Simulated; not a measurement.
# Si2Fe2Dy, PBE: a self-consistent calculation at fixed positions

Program: an electronic-structure code (development build), plane waves with its own PAW datasets. The cell is a known structure type with other elements put in, then strained and with its atoms displaced. It was generated, and needn't be a real material.

## Input

Lengths are in Å, energies in eV and positions fractional. Keys for the starting density, mixing and convergence are left out.

```yaml
crystal:
  lattice:
    - [0.075545, 3.793764, 0.026901]
    - [3.739307, 0.075545, 0.117246]
    - [1.752624, 1.899137, -4.998599]
  atoms:
    - { symbol: Si, position: [0.291278, 0.359992, 0.257307] }
    - { symbol: Si, position: [0.606046, 0.717714, 0.746777] }
    - { symbol: Fe, position: [0.779887, 0.199107, 0.503774] }
    - { symbol: Fe, position: [0.275614, 0.761578, 0.509923] }
    - { symbol: Dy, position: [0.018589, 0.941067, 0.007387] }
kpoints:
  mp_grid: { grid: [5, 5, 4], shift: [0.0, 0.0, 0.5] }
magnetization:
  spin_polarized: false
scf:
  occupations: { method: fermi_dirac }
  lower_state_search: "off"
hamiltonian:
  pseudopotentials: { kind: paw }
  xc: pbe
basis:
  ecutwfc: 420
```

## Result

- Free energy: -20834.0045 eV per cell, -4166.8009 eV per atom (its zero depends on the PAW datasets)
- Energy extrapolated to zero smearing: -20833.5940 eV per cell
- Valence electrons: 60
- k-points at the start of the run: 50
- Spin: not polarised

Electrons near each atom are the smooth valence density's integral over a sphere (radii in Å: Si 1.40, Fe 1.40, Dy 1.40). The spheres may overlap, only waves up to 11 Å⁻¹ are summed, and the values aren't ionic charges.

| Atom | Electrons |
|---|---|
| Si 1 | 4.27 |
| Si 2 | 4.67 |
| Fe 3 | 16.62 |
| Fe 4 | 16.33 |
| Dy 5 | 18.16 |

Long-wave Fourier components of the smooth valence density, as its integral over the cell times exp(-iG·r), in electrons:

| h k l | d, Å | Re | Im |
|---|---|---|---|
| 0 0 1 | 5.063 | -11.8 | 0.46 |
| 0 1 0 | 3.574 | 16.8 | 6.15 |
| 1 0 0 | 3.565 | 12.7 | -2.33 |
| 1 0 1 | 3.536 | 11.5 | -3.24 |
| 0 1 1 | 3.434 | 5.17 | 4.78 |
| 1 1 1 | 2.714 | -8.21 | 4.51 |
| 1 -1 0 | 2.609 | -8.57 | 1.63 |
| 0 1 -1 | 2.583 | 7.82 | 3.65 |
| 1 0 -1 | 2.537 | 11.3 | -0.33 |
| 0 0 2 | 2.531 | 30.1 | -2.75 |
| 1 0 2 | 2.506 | 10.9 | -1.87 |
| 1 1 0 | 2.447 | 29.4 | 1.62 |
| 0 1 2 | 2.430 | 15.4 | 2.92 |
| 1 -1 1 | 2.352 | 26.6 | -11.7 |

This state isn't known to be the ground state.
